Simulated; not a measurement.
# Ce3Sn, PBEsol: a self-consistent calculation at fixed positions

Program: an electronic-structure code (development build), plane waves with its own PAW datasets. The cell matches entry 1524382 of the Crystallography Open Database, at 0.993 times its volume per atom.

## Input

Lengths are in Å, energies in eV and positions fractional. Keys for the starting density, mixing and convergence are left out.

```yaml
crystal:
  lattice:
    - [4.91557169, 0.0, 0.0]
    - [0.0, 4.91557169, 0.0]
    - [0.0, 0.0, 4.91557169]
  atoms:
    - { symbol: Ce, position: [0.0, 0.5, 0.5], spin: 1, spin_axis: [1.0, 0.0, 0.0] }
    - { symbol: Ce, position: [0.5, 0.0, 0.5], spin: 1, spin_axis: [-0.5, 0.86602, 0.0] }
    - { symbol: Ce, position: [0.5, 0.5, 0.0], spin: 1, spin_axis: [-0.49999, -0.86603, 0.0] }
    - { symbol: Sn, position: [0.0, 0.0, 0.0] }
kpoints:
  mp_grid: { grid: [4, 4, 4], shift: [0.0, 0.0, 0.0] }
magnetization:
  noncollinear: true
  spin_orbit: false
scf:
  occupations: { method: gaussian, width: 0.1192 }
hamiltonian:
  pseudopotentials: { kind: paw }
  xc: pbesol
basis:
  ecutwfc: 420
```

## Result

- Free energy: -25405.5421 eV per cell, -6351.3855 eV per atom (its zero depends on the PAW datasets)
- Energy extrapolated to zero smearing: -25405.4931 eV per cell
- Valence electrons: 50
- k-points at the start of the run: 27
- Spin: spinor wavefunctions
- Total spin moment of the cell: about (-2.4, -1.4, 0.0) μB

Electrons near each atom are the smooth valence density's integral over a sphere (radii in Å: Ce 1.40, Sn 1.40). The spheres may overlap, only waves up to 11 Å⁻¹ are summed, and the values aren't ionic charges. The spin moments are the program's own, under a smooth weight round each atom that overlaps its neighbours', so an atom can show some of a neighbour's spin and they needn't add up to the total.

| Atom | Electrons | Spin moment (x, y, z), μB |
|---|---|---|
| Ce 1 | 9.42 | -0.58, -0.35, 0.00 |
| Ce 2 | 9.42 | -0.58, -0.35, 0.00 |
| Ce 3 | 9.42 | -0.58, -0.35, 0.00 |
| Sn 4 | 12.31 | 0.01, 0.01, 0.00 |

Long-wave Fourier components of the smooth valence density, as its integral over the cell times exp(-iG·r), in electrons:

| h k l | d, Å | Re | Im |
|---|---|---|---|
| 0 0 1 | 4.916 | 3.05 | 0.00 |
| 0 1 0 | 4.916 | 3.05 | 0.00 |
| 1 0 0 | 4.916 | 3.05 | 0.00 |
| 0 1 1 | 3.476 | 3.57 | 0.00 |
| 0 1 -1 | 3.476 | 3.57 | 0.00 |
| 1 0 1 | 3.476 | 3.57 | 0.00 |
| 1 0 -1 | 3.476 | 3.57 | 0.00 |
| 1 1 0 | 3.476 | 3.57 | 0.00 |
| 1 -1 0 | 3.476 | 3.57 | 0.00 |
| 1 1 1 | 2.838 | 20.0 | 0.00 |
| 1 1 -1 | 2.838 | 20.0 | 0.00 |
| 1 -1 1 | 2.838 | 20.0 | 0.00 |
| 1 -1 -1 | 2.838 | 20.0 | 0.00 |
| 0 0 2 | 2.458 | 15.7 | 0.00 |

This state isn't known to be the ground state. An open f shell has many self-consistent states, and a run often ends in a higher one.
